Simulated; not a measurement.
# O, r2SCAN: a self-consistent calculation at fixed positions

Program: an electronic-structure code (development build), plane waves with its own PAW datasets. The system is an isolated atom, molecule or cluster in a periodic box.

## Input

Lengths are in Å, energies in eV and positions fractional. Keys for the starting density, mixing and convergence are left out.

```yaml
crystal:
  lattice:
    - [10.226613, 0.0, 0.0]
    - [0.0, 9.798606, 0.0]
    - [0.0, 0.0, 10.76889]
  atoms:
    - { symbol: O, position: [0.344023, 0.701901, 0.588503] }
kpoints:
  mp_grid: { grid: [1, 1, 1], shift: [0.0, 0.0, 0.0] }
magnetization:
  spin_polarized: false
scf:
  occupations: { method: fermi_dirac, width: 0.0755 }
  lower_state_search: "off"
hamiltonian:
  pseudopotentials: { kind: paw }
  xc: r2scan
basis:
  ecutwfc: 500
```

## Result

- Free energy: -560.5506 eV per cell, -560.5506 eV per atom (its zero depends on the PAW datasets)
- Energy extrapolated to zero smearing: -560.4065 eV per cell
- Valence electrons: 6
- k-points at the start of the run: 1
- Spin: not polarised

Electrons near each atom are the smooth valence density's integral over a sphere (radii in Å: O 0.95). The spheres may overlap, only waves up to 11 Å⁻¹ are summed, and the values aren't ionic charges.

| Atom | Electrons |
|---|---|
| O 1 | 5.02 |

Long-wave Fourier components of the smooth valence density, as its integral over the cell times exp(-iG·r), in electrons:

| h k l | d, Å | Re | Im |
|---|---|---|---|
| 0 0 1 | 10.769 | -4.94 | 3.07 |
| 1 0 0 | 10.227 | -3.23 | -4.82 |
| 0 1 0 | 9.799 | -1.72 | 5.52 |
| 1 0 1 | 7.416 | 5.13 | 2.32 |
| 1 0 -1 | 7.416 | 0.20 | 5.63 |
| 0 1 1 | 7.247 | -1.41 | -5.43 |
| 0 1 -1 | 7.247 | 4.25 | -3.67 |
| 1 1 0 | 7.075 | 5.36 | -1.59 |
| 1 -1 0 | 7.075 | -3.51 | 4.36 |
| 1 1 1 | 5.913 | -3.61 | 4.06 |
| 1 1 -1 | 5.913 | -5.24 | -1.44 |
| 1 -1 1 | 5.913 | 0.66 | -5.40 |
| 1 -1 -1 | 5.913 | 5.13 | -1.80 |
| 0 0 2 | 5.384 | 2.36 | -4.78 |

This state isn't known to be the ground state.
